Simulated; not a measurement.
# Li4C2S2, PBE: a self-consistent calculation at fixed positions

Program: an electronic-structure code (development build), plane waves with its own PAW datasets. The cell is a known structure type with other elements put in, then strained and with its atoms displaced. It was generated, and needn't be a real material.

## Input

Lengths are in Å, energies in eV and positions fractional. Keys for the starting density, mixing and convergence are left out.

```yaml
crystal:
  lattice:
    - [1.489856, 2.625305, -0.056783]
    - [-1.533445, 2.650472, 0.044658]
    - [-0.353935, -0.024425, 10.655343]
  atoms:
    - { symbol: Li, position: [0.284516, 0.320816, 0.107026] }
    - { symbol: Li, position: [0.678369, 0.67641, 0.592436] }
    - { symbol: Li, position: [0.316366, 0.286744, 0.370951] }
    - { symbol: Li, position: [0.687169, 0.646227, 0.908697] }
    - { symbol: C, position: [0.951965, 0.069046, 0.988813] }
    - { symbol: C, position: [0.008069, 0.003464, 0.501748] }
    - { symbol: S, position: [0.742421, 0.629365, 0.261948] }
    - { symbol: S, position: [0.28404, 0.332838, 0.748163] }
kpoints:
  mp_grid: { grid: [7, 7, 2], shift: [0.0, 0.5, 0.5] }
magnetization:
  spin_polarized: false
scf:
  occupations: { method: fermi_dirac }
  lower_state_search: "off"
hamiltonian:
  pseudopotentials: { kind: paw }
  xc: pbe
basis:
  ecutwfc: 420
```

## Result

- Free energy: -3116.4144 eV per cell, -389.5518 eV per atom (its zero depends on the PAW datasets)
- Energy extrapolated to zero smearing: -3116.3299 eV per cell
- Valence electrons: 32
- k-points at the start of the run: 49
- Spin: not polarised

Electrons near each atom are the smooth valence density's integral over a sphere (radii in Å: Li 1.40, C 1.06, S 1.32). The spheres may overlap, only waves up to 11 Å⁻¹ are summed, and the values aren't ionic charges.

| Atom | Electrons |
|---|---|
| Li 1 | 3.52 |
| Li 2 | 3.83 |
| Li 3 | 4.28 |
| Li 4 | 4.05 |
| C 5 | 3.34 |
| C 6 | 3.25 |
| S 7 | 5.36 |
| S 8 | 5.12 |

Long-wave Fourier components of the smooth valence density, as its integral over the cell times exp(-iG·r), in electrons:

| h k l | d, Å | Re | Im |
|---|---|---|---|
| 0 0 1 | 10.637 | -0.21 | -0.41 |
| 0 0 2 | 5.319 | -0.04 | 1.06 |
| 0 0 3 | 3.546 | 1.60 | 1.53 |
| 0 0 4 | 2.659 | 2.07 | -1.01 |
| 0 1 0 | 2.639 | -1.85 | -1.47 |
| 1 1 0 | 2.638 | -4.01 | -1.32 |
| 1 0 0 | 2.601 | 0.65 | 0.42 |
| 0 1 1 | 2.595 | -1.33 | -0.73 |
| 1 1 -1 | 2.563 | -0.18 | -0.98 |
| 1 0 -1 | 2.562 | 0.53 | 0.55 |
| 1 1 1 | 2.557 | 0.56 | 0.88 |
| 0 1 -1 | 2.529 | 0.21 | -1.31 |
| 1 0 1 | 2.492 | -0.22 | 0.15 |
| 0 1 2 | 2.418 | 4.38 | 0.45 |

This state isn't known to be the ground state.
